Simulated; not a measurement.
# HfLi2F6, a composed functional: a self-consistent calculation at fixed positions

Program: an electronic-structure code (development build), plane waves with its own PAW datasets. The cell matches entry 4331655 of the Crystallography Open Database, at 0.978 times its volume per atom.

## Input

Lengths are in Å, energies in eV and positions fractional. Keys for the starting density, mixing and convergence are left out.

```yaml
crystal:
  lattice:
    - [2.469162, 4.276712, 0.0]
    - [-2.469162, 4.276712, 0.0]
    - [0.0, 0.0, 4.610844]
  atoms:
    - { symbol: Hf, position: [0.0, 0.0, 0.0] }
    - { symbol: Li, position: [0.3333, 0.3334, 0.5] }
    - { symbol: Li, position: [0.6667, 0.6666, 0.5] }
    - { symbol: F, position: [0.0, 0.3278, 0.2554] }
    - { symbol: F, position: [0.6722, 0.0, 0.2554] }
    - { symbol: F, position: [0.3278, 0.6722, 0.2554] }
    - { symbol: F, position: [0.6722, 0.3278, 0.7446] }
    - { symbol: F, position: [0.3278, 0.0, 0.7446] }
    - { symbol: F, position: [0.0, 0.6722, 0.7446] }
kpoints:
  mp_grid: { grid: [4, 4, 4], shift: [0.0, 0.0, 0.5] }
magnetization:
  spin_polarized: false
scf:
  occupations: { method: fermi_dirac }
  lower_state_search: "off"
hamiltonian:
  pseudopotentials: { kind: paw }
  xc: { exchange: r2scan, correlation: pbesol }
basis:
  ecutwfc: 500
```

## Result

- Free energy: -21040.1425 eV per cell, -2337.7936 eV per atom (its zero depends on the PAW datasets)
- Energy extrapolated to zero smearing: -21040.1425 eV per cell
- Valence electrons: 74
- k-points at the start of the run: 20
- Spin: not polarised

Electrons near each atom are the smooth valence density's integral over a sphere (radii in Å: Hf 1.40, Li 1.40, F 0.96). The spheres may overlap, only waves up to 11 Å⁻¹ are summed, and the values aren't ionic charges.

| Atom | Electrons |
|---|---|
| Hf 1 | 24.44 |
| Li 2 | 3.52 |
| Li 3 | 3.52 |
| F 4 | 6.81 |
| F 5 | 6.81 |
| F 6 | 6.81 |
| F 7 | 6.81 |
| F 8 | 6.81 |
| F 9 | 6.81 |

Long-wave Fourier components of the smooth valence density, as its integral over the cell times exp(-iG·r), in electrons:

| h k l | d, Å | Re | Im |
|---|---|---|---|
| 0 0 1 | 4.611 | 15.3 | 0.00 |
| 0 1 0 | 4.277 | 19.1 | 0.00 |
| 1 0 0 | 4.277 | 19.1 | 0.00 |
| 1 1 0 | 4.277 | 19.1 | 0.00 |
| 0 1 1 | 3.136 | 19.6 | 0.00 |
| 0 1 -1 | 3.136 | 19.6 | 0.00 |
| 1 0 1 | 3.136 | 19.6 | 0.00 |
| 1 0 -1 | 3.136 | 19.6 | 0.00 |
| 1 1 1 | 3.136 | 19.6 | 0.00 |
| 1 1 -1 | 3.136 | 19.6 | 0.00 |
| 1 2 0 | 2.469 | 3.78 | 0.00 |
| 1 -1 0 | 2.469 | 3.78 | 0.00 |
| 2 1 0 | 2.469 | 3.78 | 0.00 |
| 0 0 2 | 2.305 | -10.3 | 0.00 |

This state isn't known to be the ground state.
